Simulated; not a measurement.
# ScHg, PBE with spin-orbit coupling: a self-consistent calculation at fixed positions

Program: an electronic-structure code (development build), plane waves with its own PAW datasets. The cell is strained, with displaced atoms. It was generated, and needn't be a real material.

## Input

Lengths are in Å, energies in eV and positions fractional. Keys for the starting density, mixing and convergence are left out.

```yaml
crystal:
  lattice:
    - [3.426879, -0.000388, 0.068317]
    - [-0.000388, 3.489172, -0.018537]
    - [0.068317, -0.018537, 3.371017]
  atoms:
    - { symbol: Sc, position: [0.484317, 0.475432, 0.447738] }
    - { symbol: Hg, position: [0.093398, 0.027971, 0.029302] }
kpoints:
  mp_grid: { grid: [5, 5, 5], shift: [0.5, 0.5, 0.5] }
magnetization:
  noncollinear: true
  spin_orbit: true
scf:
  occupations: { method: fermi_dirac }
hamiltonian:
  pseudopotentials: { kind: paw_fr }
  xc: pbe
basis:
  ecutwfc: 420
```

## Result

- Free energy: -15990.3858 eV per cell, -7995.1929 eV per atom (its zero depends on the PAW datasets)
- Energy extrapolated to zero smearing: -15990.3582 eV per cell
- Valence electrons: 31
- k-points at the start of the run: 63
- Spin: spinor wavefunctions, with every site's spin moment under 0.01 μB

Electrons near each atom are the smooth valence density's integral over a sphere (radii in Å: Sc 1.40, Hg 1.40). The spheres may overlap, only waves up to 11 Å⁻¹ are summed, and the values aren't ionic charges.

| Atom | Electrons |
|---|---|
| Sc 1 | 9.67 |
| Hg 2 | 18.86 |

Long-wave Fourier components of the smooth valence density, as its integral over the cell times exp(-iG·r), in electrons:

| h k l | d, Å | Re | Im |
|---|---|---|---|
| 0 1 0 | 3.489 | 6.75 | -3.57 |
| 1 0 0 | 3.425 | 4.53 | -8.39 |
| 0 0 1 | 3.369 | 6.89 | -4.77 |
| 1 0 1 | 2.451 | 12.0 | -4.95 |
| 1 1 0 | 2.444 | 12.3 | -5.70 |
| 1 -1 0 | 2.444 | 14.4 | -4.33 |
| 0 1 -1 | 2.437 | 15.2 | -0.81 |
| 0 1 1 | 2.410 | 13.8 | -1.14 |
| 1 0 -1 | 2.355 | 13.7 | -4.93 |
| 1 -1 1 | 2.013 | 2.36 | -5.45 |
| 1 1 1 | 1.998 | 0.96 | -8.45 |
| 1 1 -1 | 1.959 | 2.17 | -3.73 |
| 1 -1 -1 | 1.945 | 3.42 | -0.15 |
| 0 2 0 | 1.744 | 8.77 | -1.08 |

This state isn't known to be the ground state.
